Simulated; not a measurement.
# O6Na4K2Si2, r2SCAN: a self-consistent calculation at fixed positions

Program: an electronic-structure code (development build), plane waves with its own PAW datasets. The cell is a known structure type with other elements put in, at an estimated volume. It was generated, and needn't be a real material.

## Input

Lengths are in Å, energies in eV and positions fractional. Keys for the starting density, mixing and convergence are left out.

```yaml
crystal:
  lattice:
    - [6.21718, 0.0, 0.0]
    - [0.0, 5.767286, 0.0]
    - [0.0, 0.0, 5.732283]
  atoms:
    - { symbol: O, position: [0.25, 0.75, 0.0428] }
    - { symbol: O, position: [0.75, 0.25, 0.9572] }
    - { symbol: Na, position: [0.48, 0.75, 0.371] }
    - { symbol: Na, position: [0.02, 0.75, 0.371] }
    - { symbol: Na, position: [0.98, 0.25, 0.629] }
    - { symbol: Na, position: [0.52, 0.25, 0.629] }
    - { symbol: O, position: [0.25, 0.9623, 0.652] }
    - { symbol: O, position: [0.25, 0.5377, 0.652] }
    - { symbol: O, position: [0.75, 0.0377, 0.348] }
    - { symbol: O, position: [0.75, 0.4623, 0.348] }
    - { symbol: K, position: [0.75, 0.75, 0.9177] }
    - { symbol: K, position: [0.25, 0.25, 0.0823] }
    - { symbol: Si, position: [0.25, 0.75, 0.7948] }
    - { symbol: Si, position: [0.75, 0.25, 0.2052] }
kpoints:
  mp_grid: { grid: [3, 3, 3], shift: [0.0, 0.5, 0.5] }
magnetization:
  spin_polarized: false
scf:
  occupations: { method: fermi_dirac, width: 0.0209 }
  lower_state_search: "off"
hamiltonian:
  pseudopotentials: { kind: paw }
  xc: r2scan
basis:
  ecutwfc: 500
```

## Result

- Free energy: -13736.1051 eV per cell, -981.1504 eV per atom (its zero depends on the PAW datasets)
- Energy extrapolated to zero smearing: -13736.1000 eV per cell
- Valence electrons: 98
- k-points at the start of the run: 8
- Spin: not polarised

Electrons near each atom are the smooth valence density's integral over a sphere (radii in Å: O 0.95, Na 1.40, K 1.40, Si 1.40). The spheres may overlap, only waves up to 11 Å⁻¹ are summed, and the values aren't ionic charges.

| Atom | Electrons |
|---|---|
| O 1 | 5.98 |
| O 2 | 5.98 |
| Na 3 | 8.42 |
| Na 4 | 8.42 |
| Na 5 | 8.42 |
| Na 6 | 8.42 |
| O 7 | 5.94 |
| O 8 | 5.94 |
| O 9 | 5.94 |
| O 10 | 5.94 |
| K 11 | 7.89 |
| K 12 | 7.89 |
| Si 13 | 9.03 |
| Si 14 | 9.03 |

Long-wave Fourier components of the smooth valence density, as its integral over the cell times exp(-iG·r), in electrons:

| h k l | d, Å | Re | Im |
|---|---|---|---|
| 0 0 1 | 5.732 | -10.1 | 0.00 |
| 1 1 0 | 4.228 | 10.5 | 0.00 |
| 1 -1 0 | 4.228 | -10.5 | 0.00 |
| 1 0 1 | 4.214 | 9.34 | 0.00 |
| 1 0 -1 | 4.214 | -9.34 | 0.00 |
| 0 1 1 | 4.066 | 10.5 | 0.00 |
| 0 1 -1 | 4.066 | -10.5 | 0.00 |
| 1 1 1 | 3.403 | -4.54 | 0.00 |
| 1 1 -1 | 3.403 | -4.54 | 0.00 |
| 1 -1 1 | 3.403 | 4.54 | 0.00 |
| 1 -1 -1 | 3.403 | 4.54 | 0.00 |
| 2 0 0 | 3.109 | -14.5 | 0.00 |
| 0 2 0 | 2.884 | -30.6 | 0.00 |
| 0 0 2 | 2.866 | 4.00 | 0.00 |

This state isn't known to be the ground state.
